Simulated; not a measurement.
# TbAs, r2SCAN: a self-consistent calculation at fixed positions

Program: an electronic-structure code (development build), plane waves with its own PAW datasets. The cell matches entry 9008733 of the Crystallography Open Database, at 0.982 times its volume per atom.

## Input

Lengths are in Å, energies in eV and positions fractional. Keys for the starting density, mixing and convergence are left out.

```yaml
crystal:
  lattice:
    - [0.0, 2.89582991, 2.89582991]
    - [2.89582991, 0.0, 2.89582991]
    - [2.89582991, 2.89582991, 0.0]
  atoms:
    - { symbol: Tb, position: [0.0, 0.0, 0.0] }
    - { symbol: As, position: [0.5, 0.5, 0.5] }
kpoints:
  mp_grid: { grid: [5, 5, 5], shift: [0.0, 0.0, 0.0] }
magnetization:
  spin_polarized: false
scf:
  occupations: { method: cold, width: 0.0145 }
hamiltonian:
  pseudopotentials: { kind: paw }
  xc: r2scan
basis:
  ecutwfc: 500
```

## Result

- Free energy: -14819.1811 eV per cell, -7409.5906 eV per atom (its zero depends on the PAW datasets)
- Energy extrapolated to zero smearing: -14819.1811 eV per cell
- Valence electrons: 34
- k-points at the start of the run: 63 (the crystal's symmetry wasn't imposed)
- Spin: not polarised

Electrons near each atom are the smooth valence density's integral over a sphere (radii in Å: Tb 1.40, As 1.40). The spheres may overlap, only waves up to 11 Å⁻¹ are summed, and the values aren't ionic charges.

| Atom | Electrons |
|---|---|
| Tb 1 | 16.74 |
| As 2 | 14.29 |

Long-wave Fourier components of the smooth valence density, as its integral over the cell times exp(-iG·r), in electrons:

| h k l | d, Å | Re | Im |
|---|---|---|---|
| 0 0 1 | 3.344 | 1.60 | 0.00 |
| 0 1 0 | 3.344 | 1.60 | 0.00 |
| 1 0 0 | 3.344 | 1.60 | 0.00 |
| 1 1 1 | 3.344 | 1.59 | 0.00 |
| 0 1 1 | 2.896 | 21.1 | 0.00 |
| 1 0 1 | 2.896 | 21.1 | 0.00 |
| 1 1 0 | 2.896 | 21.1 | 0.00 |
| 1 2 1 | 2.048 | 15.2 | 0.00 |
| 2 1 1 | 2.048 | 15.2 | 0.00 |
| 0 1 -1 | 2.048 | 15.2 | 0.00 |
| 1 0 -1 | 2.048 | 15.2 | 0.00 |
| 1 1 2 | 2.048 | 15.2 | 0.00 |
| 1 -1 0 | 2.048 | 15.2 | 0.00 |
| 0 1 2 | 1.746 | 0.18 | 0.00 |

This state isn't known to be the ground state.
